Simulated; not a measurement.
# N2Cr4O8, r2SCAN: a self-consistent calculation at fixed positions

Program: an electronic-structure code (development build), plane waves with its own PAW datasets. The cell is a known structure type with other elements put in, at an estimated volume. It was generated, and needn't be a real material.

## Input

Lengths are in Å, energies in eV and positions fractional. Keys for the starting density, mixing and convergence are left out.

```yaml
crystal:
  lattice:
    - [0.0, 5.80210835, 0.0]
    - [5.80210835, 0.0, 0.0]
    - [2.90105418, 2.90105418, -4.23439465]
  atoms:
    - { symbol: "N", position: [0.625, 0.375, 0.25] }
    - { symbol: "N", position: [0.375, 0.625, 0.75] }
    - { symbol: Cr, position: [0.0, 0.0, 0.0] }
    - { symbol: Cr, position: [0.0, 0.5, 0.5] }
    - { symbol: Cr, position: [0.5, 0.0, 0.0] }
    - { symbol: Cr, position: [0.0, 0.0, 0.5] }
    - { symbol: O, position: [0.2158, 0.2337, 0.5326] }
    - { symbol: O, position: [0.2337, 0.7516, 0.0326] }
    - { symbol: O, position: [0.7516, 0.2337, 0.5326] }
    - { symbol: O, position: [0.2337, 0.2158, 0.0326] }
    - { symbol: O, position: [0.7842, 0.7663, 0.4674] }
    - { symbol: O, position: [0.7663, 0.7842, 0.9674] }
    - { symbol: O, position: [0.2484, 0.7663, 0.4674] }
    - { symbol: O, position: [0.7663, 0.2484, 0.9674] }
kpoints:
  mp_grid: { grid: [4, 4, 4], shift: [0.0, 0.0, 0.0] }
magnetization:
  spin_polarized: false
scf:
  occupations: { method: gaussian, width: 0.0101 }
  lower_state_search: "off"
hamiltonian:
  pseudopotentials: { kind: paw }
  xc: r2scan
basis:
  ecutwfc: 500
```

## Result

- Free energy: -18833.7769 eV per cell, -1345.2698 eV per atom (its zero depends on the PAW datasets)
- Energy extrapolated to zero smearing: -18833.7763 eV per cell
- Valence electrons: 114
- k-points at the start of the run: 13
- Spin: not polarised

Electrons near each atom are the smooth valence density's integral over a sphere (radii in Å: N 1.02, Cr 1.40, O 0.95). The spheres may overlap, only waves up to 11 Å⁻¹ are summed, and the values aren't ionic charges.

| Atom | Electrons |
|---|---|
| N 1 | 4.15 |
| N 2 | 4.15 |
| Cr 3 | 14.15 |
| Cr 4 | 14.15 |
| Cr 5 | 14.15 |
| Cr 6 | 14.15 |
| O 7 | 5.66 |
| O 8 | 5.66 |
| O 9 | 5.66 |
| O 10 | 5.66 |
| O 11 | 5.66 |
| O 12 | 5.66 |
| O 13 | 5.66 |
| O 14 | 5.66 |

Long-wave Fourier components of the smooth valence density, as its integral over the cell times exp(-iG·r), in electrons:

| h k l | d, Å | Re | Im |
|---|---|---|---|
| 0 1 0 | 4.787 | 21.8 | 0.00 |
| 0 1 1 | 4.787 | 21.8 | 0.00 |
| 1 0 0 | 4.787 | 21.8 | 0.00 |
| 1 0 1 | 4.787 | -21.8 | 0.00 |
| 1 1 0 | 2.946 | 6.93 | 0.00 |
| 1 1 2 | 2.946 | -6.93 | 0.00 |
| 1 -1 1 | 2.946 | -6.93 | 0.00 |
| 1 -1 -1 | 2.946 | 6.93 | 0.00 |
| 0 2 1 | 2.901 | 6.44 | 0.00 |
| 2 0 1 | 2.901 | -6.44 | 0.00 |
| 0 1 -1 | 2.538 | 17.1 | 0.00 |
| 1 0 -1 | 2.538 | -17.1 | 0.00 |
| 0 1 2 | 2.538 | 17.1 | 0.00 |
| 1 0 2 | 2.538 | 17.1 | 0.00 |

This state isn't known to be the ground state.
